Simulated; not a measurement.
# Ag3BN3Sn, r2SCAN: a self-consistent calculation at fixed positions

Program: an electronic-structure code (development build), plane waves with its own PAW datasets. The cell is a crystal's, with a point defect. It was generated, and needn't be a real material.

## Input

Lengths are in Å, energies in eV and positions fractional. Keys for the starting density, mixing and convergence are left out.

```yaml
crystal:
  lattice:
    - [5.385275, 3.224367, 1.351027]
    - [-5.25616, 3.065472, 1.187309]
    - [-0.07305, -6.229535, 1.116663]
  atoms:
    - { symbol: Ag, position: [0.535402, 0.540533, 0.036639] }
    - { symbol: Ag, position: [0.978525, 0.466594, 0.471209] }
    - { symbol: Ag, position: [0.496033, 0.992856, 0.502683] }
    - { symbol: B, position: [0.010935, 0.019083, 0.014114] }
    - { symbol: "N", position: [0.865659, 0.135625, 0.985316] }
    - { symbol: "N", position: [0.00508, 0.865526, 0.131689] }
    - { symbol: "N", position: [0.113666, 0.975282, 0.853341] }
    - { symbol: Sn, position: [0.585889, 0.482758, 0.484549] }
kpoints:
  mp_grid: { grid: [5, 5, 5], shift: [0.0, 0.0, 0.0] }
magnetization:
  spin_polarized: false
scf:
  occupations: { method: fermi_dirac, width: 0.0404 }
  lower_state_search: "off"
hamiltonian:
  pseudopotentials: { kind: paw }
  xc: r2scan
basis:
  ecutwfc: 500
```

## Result

- Free energy: -30152.5499 eV per cell, -3769.0687 eV per atom (its zero depends on the PAW datasets)
- Energy extrapolated to zero smearing: -30152.5474 eV per cell
- Valence electrons: 89
- k-points at the start of the run: 63
- Spin: not polarised

Electrons near each atom are the smooth valence density's integral over a sphere (radii in Å: Ag 1.40, B 1.15, N 1.02, Sn 1.40). The spheres may overlap, only waves up to 11 Å⁻¹ are summed, and the values aren't ionic charges.

| Atom | Electrons |
|---|---|
| Ag 1 | 17.87 |
| Ag 2 | 17.98 |
| Ag 3 | 17.98 |
| B 4 | 5.44 |
| N 5 | 4.96 |
| N 6 | 4.94 |
| N 7 | 5.19 |
| Sn 8 | 13.03 |

Long-wave Fourier components of the smooth valence density, as its integral over the cell times exp(-iG·r), in electrons:

| h k l | d, Å | Re | Im |
|---|---|---|---|
| 1 0 -1 | 5.454 | 1.13 | -3.61 |
| 0 1 -1 | 5.319 | 2.54 | -2.36 |
| 1 -1 0 | 5.317 | 0.07 | -7.04 |
| 1 0 0 | 3.453 | -10.4 | 9.37 |
| 0 1 0 | 3.380 | -11.4 | 0.59 |
| 0 0 1 | 3.366 | -12.4 | -5.78 |
| 1 1 -2 | 3.123 | -6.68 | -7.08 |
| 2 -1 -1 | 3.122 | -11.4 | -10.4 |
| 1 -2 1 | 3.045 | -7.41 | -5.96 |
| 1 1 -1 | 2.926 | 34.4 | 3.56 |
| 1 -1 1 | 2.867 | 33.2 | 2.60 |
| 1 -1 -1 | 2.822 | 33.4 | 5.31 |
| 2 0 -2 | 2.727 | 35.6 | -0.28 |
| 0 2 -2 | 2.659 | 39.0 | -4.99 |

This state isn't known to be the ground state.
